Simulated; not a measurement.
# Nb2Sb4, PBE: a self-consistent calculation at fixed positions

Program: an electronic-structure code (development build), plane waves with its own PAW datasets. The cell is a known structure type with other elements put in, then strained and with its atoms displaced. It was generated, and needn't be a real material.

## Input

Lengths are in Å, energies in eV and positions fractional. Keys for the starting density, mixing and convergence are left out.

```yaml
crystal:
  lattice:
    - [0.014793, 3.593747, -0.031879]
    - [5.024626, -1.77647, 0.252113]
    - [-1.251581, 1.856928, -7.088827]
  atoms:
    - { symbol: Nb, position: [0.156941, 0.138119, 0.817548] }
    - { symbol: Nb, position: [0.835105, 0.885165, 0.180344] }
    - { symbol: Sb, position: [0.385955, 0.700958, 0.896245] }
    - { symbol: Sb, position: [0.521465, 0.285317, 0.126072] }
    - { symbol: Sb, position: [0.843128, 0.196826, 0.514648] }
    - { symbol: Sb, position: [0.174389, 0.777111, 0.46258] }
kpoints:
  mp_grid: { grid: [5, 4, 3], shift: [0.5, 0.0, 0.5] }
magnetization:
  spin_polarized: false
scf:
  occupations: { method: fermi_dirac, width: 0.056 }
  lower_state_search: "off"
hamiltonian:
  pseudopotentials: { kind: paw }
  xc: pbe
basis:
  ecutwfc: 420
```

## Result

- Free energy: -35042.1723 eV per cell, -5840.3620 eV per atom (its zero depends on the PAW datasets)
- Energy extrapolated to zero smearing: -35042.1629 eV per cell
- Valence electrons: 86
- k-points at the start of the run: 31
- Spin: not polarised

Electrons near each atom are the smooth valence density's integral over a sphere (radii in Å: Nb 1.40, Sb 1.40). The spheres may overlap, only waves up to 11 Å⁻¹ are summed, and the values aren't ionic charges.

| Atom | Electrons |
|---|---|
| Nb 1 | 11.44 |
| Nb 2 | 11.68 |
| Sb 3 | 13.36 |
| Sb 4 | 13.36 |
| Sb 5 | 13.41 |
| Sb 6 | 13.36 |

Long-wave Fourier components of the smooth valence density, as its integral over the cell times exp(-iG·r), in electrons:

| h k l | d, Å | Re | Im |
|---|---|---|---|
| 0 0 1 | 7.005 | 3.27 | -3.23 |
| 0 1 0 | 4.912 | 13.6 | -0.78 |
| 0 1 -1 | 4.520 | -5.96 | 1.65 |
| 0 1 1 | 3.659 | -3.45 | -0.89 |
| 0 0 2 | 3.503 | 10.8 | 2.17 |
| 1 -1 1 | 3.341 | 5.75 | -2.44 |
| 1 0 0 | 3.338 | 0.96 | -5.37 |
| 1 0 1 | 3.249 | -4.97 | -1.47 |
| 0 1 -2 | 3.207 | 12.8 | 3.80 |
| 1 -1 0 | 3.202 | -1.84 | 2.47 |
| 1 -1 2 | 2.857 | -30.6 | -2.62 |
| 1 0 -1 | 2.822 | -28.1 | -5.05 |
| 1 0 2 | 2.668 | 20.2 | 1.84 |
| 1 -1 -1 | 2.615 | 22.8 | 0.18 |

This state isn't known to be the ground state.
